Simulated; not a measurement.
# As2Rh2La2, a composed functional: a self-consistent calculation at fixed positions

Program: an electronic-structure code (development build), plane waves with its own PAW datasets. The cell matches entry 1532308 of the Crystallography Open Database, at 1.027 times its volume per atom.

## Input

Lengths are in Å, energies in eV and positions fractional. Keys for the starting density, mixing and convergence are left out.

```yaml
crystal:
  lattice:
    - [0.0, 4.224938, 0.0]
    - [4.224938, 0.0, 0.0]
    - [2.112469, 2.112469, -7.542731]
  atoms:
    - { symbol: As, position: [0.0, 0.0, 0.0] }
    - { symbol: As, position: [0.75, 0.25, 0.5] }
    - { symbol: Rh, position: [0.16511, 0.16511, 0.66978] }
    - { symbol: Rh, position: [0.91511, 0.41511, 0.16978] }
    - { symbol: La, position: [0.5808, 0.5808, 0.8384] }
    - { symbol: La, position: [0.3308, 0.8308, 0.3384] }
kpoints:
  mp_grid: { grid: [5, 5, 3], shift: [0.5, 0.5, 0.5] }
magnetization:
  spin_polarized: false
scf:
  occupations: { method: fermi_dirac }
  lower_state_search: "off"
hamiltonian:
  pseudopotentials: { kind: paw }
  xc: { exchange: r2scan, correlation: pbe }
basis:
  ecutwfc: 500
```

## Result

- Free energy: -35093.2890 eV per cell, -5848.8815 eV per atom (its zero depends on the PAW datasets)
- Energy extrapolated to zero smearing: -35093.2407 eV per cell
- Valence electrons: 86
- k-points at the start of the run: 24
- Spin: not polarised

Electrons near each atom are the smooth valence density's integral over a sphere (radii in Å: As 1.40, Rh 1.40, La 1.40). The spheres may overlap, only waves up to 11 Å⁻¹ are summed, and the values aren't ionic charges.

| Atom | Electrons |
|---|---|
| As 1 | 14.41 |
| As 2 | 14.41 |
| Rh 3 | 16.43 |
| Rh 4 | 16.43 |
| La 5 | 8.15 |
| La 6 | 8.15 |

Long-wave Fourier components of the smooth valence density, as its integral over the cell times exp(-iG·r), in electrons:

| h k l | d, Å | Re | Im |
|---|---|---|---|
| 0 1 0 | 4.068 | 4.95 | -21.8 |
| 0 1 1 | 4.068 | 4.95 | 21.8 |
| 1 0 0 | 4.068 | 21.8 | 4.95 |
| 1 0 1 | 4.068 | 21.8 | -4.95 |
| 0 0 2 | 3.771 | 4.65 | -11.5 |
| 0 1 -1 | 3.235 | -5.19 | 3.04 |
| 1 0 -1 | 3.235 | 3.04 | 5.19 |
| 0 1 2 | 3.235 | -5.19 | -3.04 |
| 1 0 2 | 3.235 | 3.04 | -5.19 |
| 1 1 0 | 2.778 | 13.0 | -23.4 |
| 1 1 2 | 2.778 | 13.0 | 23.4 |
| 1 -1 1 | 2.778 | 13.0 | 23.4 |
| 1 -1 -1 | 2.778 | 13.0 | -23.4 |
| 0 1 3 | 2.455 | 24.2 | 5.55 |

This state isn't known to be the ground state.
